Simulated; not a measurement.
# Al4Li9, r2SCAN: a self-consistent calculation at fixed positions

Program: an electronic-structure code (development build), plane waves with its own PAW datasets. The cell is a crystal's, with a point defect. It was generated, and needn't be a real material.

## Input

Lengths are in Å, energies in eV and positions fractional. Keys for the starting density, mixing and convergence are left out.

```yaml
crystal:
  lattice:
    - [-0.019477, 4.482484, -0.003563]
    - [9.540793, -2.282141, -0.105086]
    - [1.491575, -0.002005, -5.345782]
  atoms:
    - { symbol: Al, position: [0.852252, 0.705239, 0.20464] }
    - { symbol: Al, position: [0.141187, 0.300736, 0.781959] }
    - { symbol: Al, position: [0.385536, 0.775042, 0.927774] }
    - { symbol: Li, position: [0.611938, 0.231397, 0.05131] }
    - { symbol: Li, position: [0.996518, 0.995921, 0.996482] }
    - { symbol: Li, position: [0.917625, 0.838667, 0.637321] }
    - { symbol: Li, position: [0.094717, 0.167444, 0.357205] }
    - { symbol: Li, position: [0.232266, 0.469299, 0.160462] }
    - { symbol: Li, position: [0.762794, 0.524983, 0.840309] }
    - { symbol: Li, position: [0.318056, 0.625519, 0.52092] }
    - { symbol: Li, position: [0.679842, 0.383031, 0.483133] }
    - { symbol: Li, position: [0.450233, 0.910161, 0.333122] }
    - { symbol: Al, position: [0.536247, 0.087237, 0.674047] }
kpoints:
  mp_grid: { grid: [4, 2, 4], shift: [0.5, 0.5, 0.5] }
magnetization:
  spin_polarized: false
scf:
  occupations: { method: fermi_dirac }
  lower_state_search: "off"
hamiltonian:
  pseudopotentials: { kind: paw }
  xc: r2scan
basis:
  ecutwfc: 500
```

## Result

- Free energy: -4009.4776 eV per cell, -308.4214 eV per atom (its zero depends on the PAW datasets)
- Energy extrapolated to zero smearing: -4009.4316 eV per cell
- Valence electrons: 39
- k-points at the start of the run: 16
- Spin: not polarised

Electrons near each atom are the smooth valence density's integral over a sphere (radii in Å: Al 1.40, Li 1.40). The spheres may overlap, only waves up to 11 Å⁻¹ are summed, and the values aren't ionic charges.

| Atom | Electrons |
|---|---|
| Al 1 | 1.95 |
| Al 2 | 1.87 |
| Al 3 | 1.96 |
| Li 4 | 2.72 |
| Li 5 | 2.70 |
| Li 6 | 2.66 |
| Li 7 | 2.64 |
| Li 8 | 2.57 |
| Li 9 | 2.55 |
| Li 10 | 2.64 |
| Li 11 | 2.71 |
| Li 12 | 2.60 |
| Al 13 | 1.83 |

Long-wave Fourier components of the smooth valence density, as its integral over the cell times exp(-iG·r), in electrons:

| h k l | d, Å | Re | Im |
|---|---|---|---|
| 0 1 0 | 9.151 | -0.12 | -0.05 |
| 0 0 1 | 5.329 | -0.12 | -0.36 |
| 0 1 1 | 5.293 | -0.15 | -1.22 |
| 0 2 0 | 4.576 | -0.01 | 1.10 |
| 1 -1 0 | 4.362 | 0.55 | -0.60 |
| 1 0 0 | 4.345 | 0.07 | 0.08 |
| 0 1 -1 | 4.130 | 1.61 | -0.54 |
| 0 2 1 | 4.081 | 0.91 | -0.52 |
| 1 -2 0 | 3.627 | 2.78 | -0.02 |
| 1 1 0 | 3.597 | 2.59 | -0.01 |
| 1 -1 -1 | 3.489 | -2.16 | -1.90 |
| 1 0 1 | 3.486 | -1.98 | 2.27 |
| 1 -1 1 | 3.273 | 3.85 | 0.24 |
| 1 0 -1 | 3.260 | 4.65 | -0.11 |

This state isn't known to be the ground state.
